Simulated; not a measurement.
# SnH5K2O6, LDA: a self-consistent calculation at fixed positions

Program: an electronic-structure code (development build), plane waves with its own PAW datasets. The cell is a crystal's, with a point defect. It was generated, and needn't be a real material.

## Input

Lengths are in Å, energies in eV and positions fractional. Keys for the starting density, mixing and convergence are left out.

```yaml
crystal:
  lattice:
    - [3.282993, 1.970239, 4.276818]
    - [-3.521807, 2.085521, 4.408723]
    - [-0.01957, -3.780452, 4.221051]
  atoms:
    - { symbol: Sn, position: [0.99373, 0.002594, 0.996644] }
    - { symbol: H, position: [0.234738, 0.36562, 0.797551] }
    - { symbol: H, position: [0.788857, 0.237814, 0.357832] }
    - { symbol: H, position: [0.358403, 0.795643, 0.233486] }
    - { symbol: H, position: [0.760001, 0.659002, 0.199133] }
    - { symbol: H, position: [0.6381, 0.205086, 0.763977] }
    - { symbol: K, position: [0.281794, 0.297384, 0.291] }
    - { symbol: K, position: [0.714317, 0.707284, 0.724569] }
    - { symbol: O, position: [0.291021, 0.174504, 0.798681] }
    - { symbol: O, position: [0.79391, 0.306389, 0.171131] }
    - { symbol: O, position: [0.184047, 0.790179, 0.297218] }
    - { symbol: O, position: [0.712055, 0.819073, 0.205151] }
    - { symbol: O, position: [0.20738, 0.702533, 0.818358] }
    - { symbol: O, position: [0.817913, 0.203962, 0.712047] }
kpoints:
  mp_grid: { grid: [4, 3, 4], shift: [0.5, 0.0, 0.5] }
magnetization:
  spin_polarized: false
scf:
  occupations: { method: fermi_dirac }
  lower_state_search: "off"
hamiltonian:
  pseudopotentials: { kind: paw }
  xc: lda
basis:
  ecutwfc: 420
```

## Result

- Free energy: -12283.0571 eV per cell, -877.3612 eV per atom (its zero depends on the PAW datasets)
- Energy extrapolated to zero smearing: -12282.9766 eV per cell
- Valence electrons: 73
- k-points at the start of the run: 24
- Spin: not polarised

Electrons near each atom are the smooth valence density's integral over a sphere (radii in Å: Sn 1.40, H 0.66, K 1.40, O 0.95). The spheres may overlap, only waves up to 11 Å⁻¹ are summed, and the values aren't ionic charges.

| Atom | Electrons |
|---|---|
| Sn 1 | 12.56 |
| H 2 | 0.78 |
| H 3 | 0.97 |
| H 4 | 1.08 |
| H 5 | 1.18 |
| H 6 | 1.02 |
| K 7 | 7.83 |
| K 8 | 7.82 |
| O 9 | 5.70 |
| O 10 | 5.75 |
| O 11 | 5.74 |
| O 12 | 5.86 |
| O 13 | 5.38 |
| O 14 | 5.82 |

Long-wave Fourier components of the smooth valence density, as its integral over the cell times exp(-iG·r), in electrons:

| h k l | d, Å | Re | Im |
|---|---|---|---|
| 0 1 0 | 5.520 | 11.2 | -0.59 |
| 1 0 0 | 5.253 | 12.3 | 1.15 |
| 0 0 1 | 5.211 | 13.5 | 0.00 |
| 1 1 0 | 4.404 | 7.89 | -0.08 |
| 0 1 1 | 4.330 | 9.37 | 1.03 |
| 1 1 1 | 4.297 | 12.4 | -0.36 |
| 1 0 1 | 4.258 | 7.88 | 1.05 |
| 0 1 -1 | 3.410 | 8.32 | -0.66 |
| 1 -1 0 | 3.399 | 9.59 | 0.79 |
| 1 0 -1 | 3.315 | 9.71 | 1.08 |
| 1 2 1 | 2.901 | 5.11 | 0.35 |
| 1 -1 1 | 2.865 | 6.17 | 0.51 |
| 1 1 -1 | 2.856 | 5.63 | -0.43 |
| 1 -1 -1 | 2.829 | 5.77 | -0.25 |

This state isn't known to be the ground state.
